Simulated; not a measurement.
# Y2Cl6, PBE: a self-consistent calculation at fixed positions

Program: an electronic-structure code (development build), plane waves with its own PAW datasets. The cell is a known structure type with other elements put in, at an estimated volume. It was generated, and needn't be a real material.

## Input

Lengths are in Å, energies in eV and positions fractional. Keys for the starting density, mixing and convergence are left out.

```yaml
crystal:
  lattice:
    - [7.422608, 0.0, 0.0]
    - [-3.711304, 6.428172, 0.0]
    - [0.0, 0.0, 4.138233]
  atoms:
    - { symbol: "Y", position: [0.3333, 0.6667, 0.25] }
    - { symbol: "Y", position: [0.6666, 0.3333, 0.75] }
    - { symbol: Cl, position: [0.39, 0.3027, 0.25] }
    - { symbol: Cl, position: [0.0873, 0.39, 0.75] }
    - { symbol: Cl, position: [0.6973, 0.0873, 0.25] }
    - { symbol: Cl, position: [0.61, 0.6973, 0.75] }
    - { symbol: Cl, position: [0.9127, 0.61, 0.25] }
    - { symbol: Cl, position: [0.3027, 0.9127, 0.75] }
kpoints:
  mp_grid: { grid: [3, 3, 4], shift: [0.0, 0.0, 0.5] }
magnetization:
  spin_polarized: false
scf:
  occupations: { method: gaussian, width: 0.1014 }
  lower_state_search: "off"
hamiltonian:
  pseudopotentials: { kind: paw }
  xc: pbe
basis:
  ecutwfc: 420
```

## Result

- Free energy: -14192.2542 eV per cell, -1774.0318 eV per atom (its zero depends on the PAW datasets)
- Energy extrapolated to zero smearing: -14192.2542 eV per cell
- Valence electrons: 64
- k-points at the start of the run: 10
- Spin: not polarised

Electrons near each atom are the smooth valence density's integral over a sphere (radii in Å: Y 1.40, Cl 1.28). The spheres may overlap, only waves up to 11 Å⁻¹ are summed, and the values aren't ionic charges.

| Atom | Electrons |
|---|---|
| Y 1 | 8.63 |
| Y 2 | 8.63 |
| Cl 3 | 6.24 |
| Cl 4 | 6.24 |
| Cl 5 | 6.24 |
| Cl 6 | 6.24 |
| Cl 7 | 6.24 |
| Cl 8 | 6.24 |

Long-wave Fourier components of the smooth valence density, as the integral over the cell of the density times exp(-iG·r), in electrons:

| h k l | d, Å | Re | Im |
|---|---|---|---|
| 0 1 0 | 6.428 | -11.7 | 0.00 |
| 1 0 0 | 6.428 | -11.7 | 0.00 |
| 1 -1 0 | 6.428 | -11.7 | 0.00 |
| 1 1 0 | 3.711 | 2.66 | 0.00 |
| 1 -2 0 | 3.711 | 2.66 | 0.00 |
| 2 -1 0 | 3.711 | 2.66 | 0.01 |
| 0 1 1 | 3.480 | 3.27 | 0.00 |
| 0 1 -1 | 3.480 | -3.27 | 0.00 |
| 1 0 1 | 3.480 | -3.27 | 0.00 |
| 1 0 -1 | 3.480 | 3.27 | 0.00 |
| 1 -1 1 | 3.480 | 3.27 | 0.00 |
| 1 -1 -1 | 3.480 | -3.27 | 0.00 |
| 0 2 0 | 3.214 | -6.51 | 0.00 |
| 2 0 0 | 3.214 | -6.50 | 0.00 |

This state isn't known to be the ground state.
